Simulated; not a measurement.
# YSe, r2SCAN: a self-consistent calculation at fixed positions

Program: an electronic-structure code (development build), plane waves with its own PAW datasets. The cell is a known structure type with other elements put in, then strained and with its atoms displaced. It was generated, and needn't be a real material.

## Input

Lengths are in Å, energies in eV and positions fractional. Keys for the starting density, mixing and convergence are left out.

```yaml
crystal:
  lattice:
    - [0.011723, 2.877689, 2.844746]
    - [2.886797, -0.010552, 2.867021]
    - [2.875205, 2.888372, 0.00104]
  atoms:
    - { symbol: "Y", position: [0.45096, 0.558297, 0.466872] }
    - { symbol: Se, position: [0.97663, 0.999743, 0.020885] }
kpoints:
  mp_grid: { grid: [6, 5, 5], shift: [0.0, 0.0, 0.0] }
magnetization:
  spin_polarized: false
scf:
  occupations: { method: fermi_dirac }
  lower_state_search: "off"
hamiltonian:
  pseudopotentials: { kind: paw }
  xc: r2scan
basis:
  ecutwfc: 500
```

## Result

- Free energy: -9341.7078 eV per cell, -4670.8539 eV per atom (its zero depends on the PAW datasets)
- Energy extrapolated to zero smearing: -9341.6940 eV per cell
- Valence electrons: 27
- k-points at the start of the run: 76
- Spin: not polarised

Electrons near each atom are the smooth valence density's integral over a sphere (radii in Å: Y 1.40, Se 1.40). The spheres may overlap, only waves up to 11 Å⁻¹ are summed, and the values aren't ionic charges.

| Atom | Electrons |
|---|---|
| Y 1 | 8.93 |
| Se 2 | 15.31 |

Long-wave Fourier components of the smooth valence density, as its integral over the cell times exp(-iG·r), in electrons:

| h k l | d, Å | Re | Im |
|---|---|---|---|
| 0 1 0 | 3.334 | 6.21 | 2.15 |
| 1 1 1 | 3.318 | 5.88 | -0.68 |
| 0 0 1 | 3.316 | 5.84 | -2.76 |
| 1 0 0 | 3.300 | 5.95 | -0.08 |
| 1 0 1 | 2.888 | 15.0 | 2.65 |
| 0 1 1 | 2.875 | 15.4 | -2.16 |
| 1 1 0 | 2.855 | 15.4 | 1.27 |
| 0 1 -1 | 2.038 | 10.3 | -0.53 |
| 1 1 2 | 2.038 | 10.6 | 0.12 |
| 1 -1 0 | 2.038 | 10.1 | 2.97 |
| 1 2 1 | 2.034 | 10.8 | -0.47 |
| 2 1 1 | 2.023 | 10.3 | 2.55 |
| 1 0 -1 | 2.018 | 10.4 | 2.45 |
| 1 -1 1 | 1.744 | 5.32 | -1.50 |

This state isn't known to be the ground state.
